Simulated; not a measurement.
# Bi2LaNi2, a composed functional: a self-consistent calculation at fixed positions

Program: an electronic-structure code (development build), plane waves with its own PAW datasets. The cell is a known structure type with other elements put in, then strained and with its atoms displaced. It was generated, and needn't be a real material.

## Input

Lengths are in Å, energies in eV and positions fractional. Keys for the starting density, mixing and convergence are left out.

```yaml
crystal:
  lattice:
    - [-0.007477, 4.459376, 0.016859]
    - [4.49277, -0.007477, -0.059993]
    - [2.310677, 2.206832, -5.205102]
  atoms:
    - { symbol: Bi, position: [0.339792, 0.399549, 0.245414] }
    - { symbol: Bi, position: [0.5988, 0.595621, 0.781216] }
    - { symbol: La, position: [0.01743, 0.024356, 0.976729] }
    - { symbol: Ni, position: [0.767468, 0.24504, 0.466204] }
    - { symbol: Ni, position: [0.222441, 0.706771, 0.493176] }
kpoints:
  mp_grid: { grid: [3, 3, 2], shift: [0, 0, 0] }
magnetization:
  spin_polarized: false
scf:
  occupations: { method: gaussian, width: 0.1899 }
hamiltonian:
  pseudopotentials: { kind: paw }
  xc:
    exchange: hjs_pbesol
    correlation: pbesol
    exx: { coeff: 0.228, omega: 0.196 }
basis:
  ecutwfc: 420
```

## Result

The hybrid ran on the mesh above. Its free energy and density were then corrected to a 5×5×4 mesh, by adding the change that a PBEsol run showed between the two meshes.

- Free energy: -42374.3636 eV per cell, -8474.8727 eV per atom (its zero depends on the PAW datasets)
- Valence electrons: 77
- k-points at the start of the run: 10
- Spin: not polarised

Electrons near each atom are the smooth valence density's integral over a sphere (radii in Å: Bi 1.40, La 1.40, Ni 1.38). The spheres may overlap, only waves up to 11 Å⁻¹ are summed, and the values aren't ionic charges.

| Atom | Electrons |
|---|---|
| Bi 1 | 13.39 |
| Bi 2 | 13.28 |
| La 3 | 8.18 |
| Ni 4 | 17.76 |
| Ni 5 | 17.78 |

Long-wave Fourier components of the smooth valence density, as its integral over the cell times exp(-iG·r), in electrons:

| h k l | d, Å | Re | Im |
|---|---|---|---|
| 0 0 1 | 5.182 | -22.3 | -3.28 |
| 0 1 1 | 4.162 | -6.66 | 1.18 |
| 1 0 0 | 4.107 | -3.56 | -3.25 |
| 1 0 1 | 4.085 | -12.1 | -1.89 |
| 0 1 0 | 4.082 | -14.6 | -1.74 |
| 1 -1 0 | 3.170 | -7.56 | 6.49 |
| 1 1 1 | 3.159 | -5.61 | -6.94 |
| 0 1 2 | 2.774 | 14.1 | -0.46 |
| 1 0 -1 | 2.741 | 6.13 | 2.23 |
| 1 -1 -1 | 2.733 | 27.4 | -7.08 |
| 1 0 2 | 2.721 | 9.61 | 0.55 |
| 1 1 2 | 2.714 | 27.9 | 11.2 |
| 0 1 -1 | 2.704 | 15.1 | -0.15 |
| 1 1 0 | 2.682 | 29.5 | 4.13 |

This state isn't known to be the ground state.
